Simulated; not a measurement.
# Lu2, a composed functional: a self-consistent calculation at fixed positions

Program: an electronic-structure code (development build), plane waves with its own PAW datasets. The cell matches entry 1538632 of the Crystallography Open Database, at 0.993 times its volume per atom.

## Input

Lengths are in Å, energies in eV and positions fractional. Keys for the starting density, mixing and convergence are left out.

```yaml
crystal:
  lattice:
    - [1.754709, 3.039245, 0.0]
    - [-1.754709, 3.039245, 0.0]
    - [0.0, 0.0, 5.567521]
  atoms:
    - { symbol: Lu, position: [0.3333, 0.3334, 0.25] }
    - { symbol: Lu, position: [0.6666, 0.6667, 0.75] }
kpoints:
  mp_grid: { grid: [6, 6, 3], shift: [0.0, 0.0, 0.0] }
magnetization:
  spin_polarized: false
scf:
  occupations: { method: methfessel_paxton, width: 0.0941 }
  lower_state_search: "off"
hamiltonian:
  pseudopotentials: { kind: paw }
  xc: { exchange: r2scan, correlation: pbesol }
basis:
  ecutwfc: 500
```

## Result

- Free energy: -29510.6686 eV per cell, -14755.3343 eV per atom (its zero depends on the PAW datasets)
- Energy extrapolated to zero smearing: -29510.6683 eV per cell
- Valence electrons: 50
- k-points at the start of the run: 26
- Spin: not polarised

Electrons near each atom are the smooth valence density's integral over a sphere (radii in Å: Lu 1.40). The spheres may overlap, only waves up to 11 Å⁻¹ are summed, and the values aren't ionic charges.

| Atom | Electrons |
|---|---|
| Lu 1 | 22.83 |
| Lu 2 | 22.83 |

Long-wave Fourier components of the smooth valence density, as its integral over the cell times exp(-iG·r), in electrons:

| h k l | d, Å | Re | Im |
|---|---|---|---|
| 0 1 0 | 3.039 | -17.2 | 0.01 |
| 1 0 0 | 3.039 | -17.2 | -0.01 |
| 1 1 0 | 3.039 | -17.2 | 0.00 |
| 0 0 2 | 2.784 | -32.7 | 0.00 |
| 0 1 1 | 2.668 | -27.5 | 0.01 |
| 0 1 -1 | 2.668 | 27.5 | -0.01 |
| 1 0 1 | 2.668 | -27.5 | -0.01 |
| 1 0 -1 | 2.668 | 27.5 | 0.01 |
| 1 1 1 | 2.668 | 27.6 | 0.00 |
| 1 1 -1 | 2.668 | -27.6 | 0.00 |
| 0 1 2 | 2.053 | 13.1 | 0.00 |
| 0 1 -2 | 2.053 | 13.1 | 0.00 |
| 1 0 2 | 2.053 | 13.1 | 0.00 |
| 1 0 -2 | 2.053 | 13.1 | 0.00 |

This state isn't known to be the ground state.
